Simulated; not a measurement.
# I2Na2O4H8, PBE: a self-consistent calculation at fixed positions

Program: an electronic-structure code (development build), plane waves with its own PAW datasets. The cell is a slab in vacuum. It was generated, and needn't be a real material.

## Input

Lengths are in Å, energies in eV and positions fractional. Keys for the starting density, mixing and convergence are left out.

```yaml
crystal:
  lattice:
    - [7.025104, 0.0, 0.0]
    - [-2.157433, 6.487042, 0.0]
    - [0.0, 0.0, 17.823154]
  atoms:
    - { symbol: I, position: [0.599036, 0.069131, 0.175199] }
    - { symbol: I, position: [0.956156, 0.691702, 0.100509] }
    - { symbol: Na, position: [0.50004, 0.394266, 0.08904] }
    - { symbol: Na, position: [0.057044, 0.354096, 0.190484] }
    - { symbol: O, position: [0.135931, 0.075154, 0.240631] }
    - { symbol: O, position: [0.437474, 0.683739, 0.031659] }
    - { symbol: O, position: [0.404981, 0.540196, 0.198512] }
    - { symbol: O, position: [0.156945, 0.208196, 0.07849] }
    - { symbol: H, position: [0.466407, 0.518875, 0.240956] }
    - { symbol: H, position: [0.089891, 0.22725, 0.032775] }
    - { symbol: H, position: [0.430229, 0.677476, 0.197668] }
    - { symbol: H, position: [0.131798, 0.073788, 0.081458] }
    - { symbol: H, position: [0.031173, 0.961243, 0.212863] }
    - { symbol: H, position: [0.521061, 0.795522, 0.06368] }
    - { symbol: H, position: [0.266669, 0.07514, 0.232286] }
    - { symbol: H, position: [0.298443, 0.671162, 0.04496] }
kpoints:
  mp_grid: { grid: [3, 3, 1], shift: [0.5, 0.0, 0.0] }
magnetization:
  spin_polarized: false
scf:
  occupations: { method: fermi_dirac }
  lower_state_search: "off"
hamiltonian:
  pseudopotentials: { kind: paw }
  xc: pbe
basis:
  ecutwfc: 420
```

## Result

- Free energy: -20401.2426 eV per cell, -1275.0777 eV per atom (its zero depends on the PAW datasets)
- Energy extrapolated to zero smearing: -20401.2426 eV per cell
- Valence electrons: 84
- k-points at the start of the run: 5
- Spin: not polarised

Electrons near each atom are the smooth valence density's integral over a sphere (radii in Å: I 1.40, Na 1.40, O 0.95, H 0.66). The spheres may overlap, only waves up to 11 Å⁻¹ are summed, and the values aren't ionic charges.

| Atom | Electrons |
|---|---|
| I 1 | 15.15 |
| I 2 | 15.14 |
| Na 3 | 8.32 |
| Na 4 | 8.30 |
| O 5 | 5.99 |
| O 6 | 5.96 |
| O 7 | 6.13 |
| O 8 | 6.08 |
| H 9 | 1.23 |
| H 10 | 1.04 |
| H 11 | 1.25 |
| H 12 | 1.31 |
| H 13 | 0.93 |
| H 14 | 1.01 |
| H 15 | 1.15 |
| H 16 | 1.02 |

Long-wave Fourier components of the smooth valence density, as its integral over the cell times exp(-iG·r), in electrons:

| h k l | d, Å | Re | Im |
|---|---|---|---|
| 0 0 1 | 17.823 | 49.5 | -58.5 |
| 0 0 2 | 8.912 | -9.56 | -56.5 |
| 1 0 0 | 6.666 | -2.01 | -7.66 |
| 0 1 0 | 6.487 | -3.20 | -4.11 |
| 1 0 1 | 6.244 | -6.21 | -2.68 |
| 1 0 -1 | 6.244 | 2.80 | -3.73 |
| 0 1 1 | 6.096 | -15.4 | 1.24 |
| 0 1 -1 | 6.096 | 0.92 | 4.94 |
| 0 0 3 | 5.941 | -28.0 | -16.2 |
| 1 -1 0 | 5.619 | 5.07 | 2.07 |
| 1 -1 1 | 5.359 | 6.57 | -2.76 |
| 1 -1 -1 | 5.359 | 1.39 | -0.71 |
| 1 0 2 | 5.338 | -0.12 | 0.84 |
| 1 0 -2 | 5.338 | -0.25 | 0.26 |

This state isn't known to be the ground state.
